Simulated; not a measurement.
# Pb4Mg4Ba2, RPBE: a self-consistent calculation at fixed positions

Program: an electronic-structure code (development build), plane waves with its own PAW datasets. The cell is strained, with displaced atoms. It was generated, and needn't be a real material.

## Input

Lengths are in Å, energies in eV and positions fractional. Keys for the starting density, mixing and convergence are left out.

```yaml
crystal:
  lattice:
    - [5.063329, -0.009336, 0.058534]
    - [-0.009336, 5.126313, -0.000255]
    - [0.141769, -0.000617, 12.164723]
  atoms:
    - { symbol: Pb, position: [0.966374, 0.492104, 0.848941] }
    - { symbol: Pb, position: [0.533554, 0.007953, 0.13941] }
    - { symbol: Mg, position: [0.978695, 0.989602, 0.989212] }
    - { symbol: Mg, position: [0.526354, 0.544647, 0.002613] }
    - { symbol: Mg, position: [0.037372, 0.492181, 0.641002] }
    - { symbol: Mg, position: [0.514582, 0.024461, 0.36565] }
    - { symbol: Ba, position: [0.961641, 0.5135, 0.250927] }
    - { symbol: Ba, position: [0.504433, 0.002471, 0.749195] }
    - { symbol: Pb, position: [0.995581, 0.001927, 0.503094] }
    - { symbol: Pb, position: [0.474962, 0.494401, 0.49338] }
kpoints:
  mp_grid: { grid: [4, 4, 2], shift: [0.0, 0.5, 0.5] }
magnetization:
  spin_polarized: false
scf:
  occupations: { method: fermi_dirac }
  lower_state_search: "off"
hamiltonian:
  pseudopotentials: { kind: paw }
  xc: rpbe
basis:
  ecutwfc: 420
```

## Result

- Free energy: -67314.3799 eV per cell, -6731.4380 eV per atom (its zero depends on the PAW datasets)
- Energy extrapolated to zero smearing: -67314.3398 eV per cell
- Valence electrons: 116
- k-points at the start of the run: 16
- Spin: not polarised

Electrons near each atom are the smooth valence density's integral over a sphere (radii in Å: Pb 1.40, Mg 1.40, Ba 1.40). The spheres may overlap, only waves up to 11 Å⁻¹ are summed, and the values aren't ionic charges.

| Atom | Electrons |
|---|---|
| Pb 1 | 12.21 |
| Pb 2 | 12.18 |
| Mg 3 | 8.80 |
| Mg 4 | 8.81 |
| Mg 5 | 9.02 |
| Mg 6 | 8.94 |
| Ba 7 | 7.36 |
| Ba 8 | 7.36 |
| Pb 9 | 12.08 |
| Pb 10 | 12.09 |

Long-wave Fourier components of the smooth valence density, as its integral over the cell times exp(-iG·r), in electrons:

| h k l | d, Å | Re | Im |
|---|---|---|---|
| 0 0 1 | 12.162 | -3.69 | 1.07 |
| 0 0 2 | 6.081 | 17.8 | 1.12 |
| 0 1 0 | 5.126 | 0.26 | 0.02 |
| 1 0 0 | 5.062 | -0.22 | 6.30 |
| 0 1 -1 | 4.724 | 0.71 | 19.9 |
| 0 1 1 | 4.724 | 0.68 | -12.2 |
| 1 0 1 | 4.713 | 2.81 | 25.7 |
| 1 0 -1 | 4.636 | -3.44 | -11.1 |
| 0 0 3 | 4.054 | -7.60 | -2.27 |
| 1 0 2 | 3.936 | -4.13 | 2.10 |
| 0 1 -2 | 3.920 | 1.43 | 5.28 |
| 0 1 2 | 3.919 | 3.06 | -0.61 |
| 1 0 -2 | 3.847 | 0.74 | -3.76 |
| 1 -1 0 | 3.609 | -8.35 | 3.12 |

This state isn't known to be the ground state.
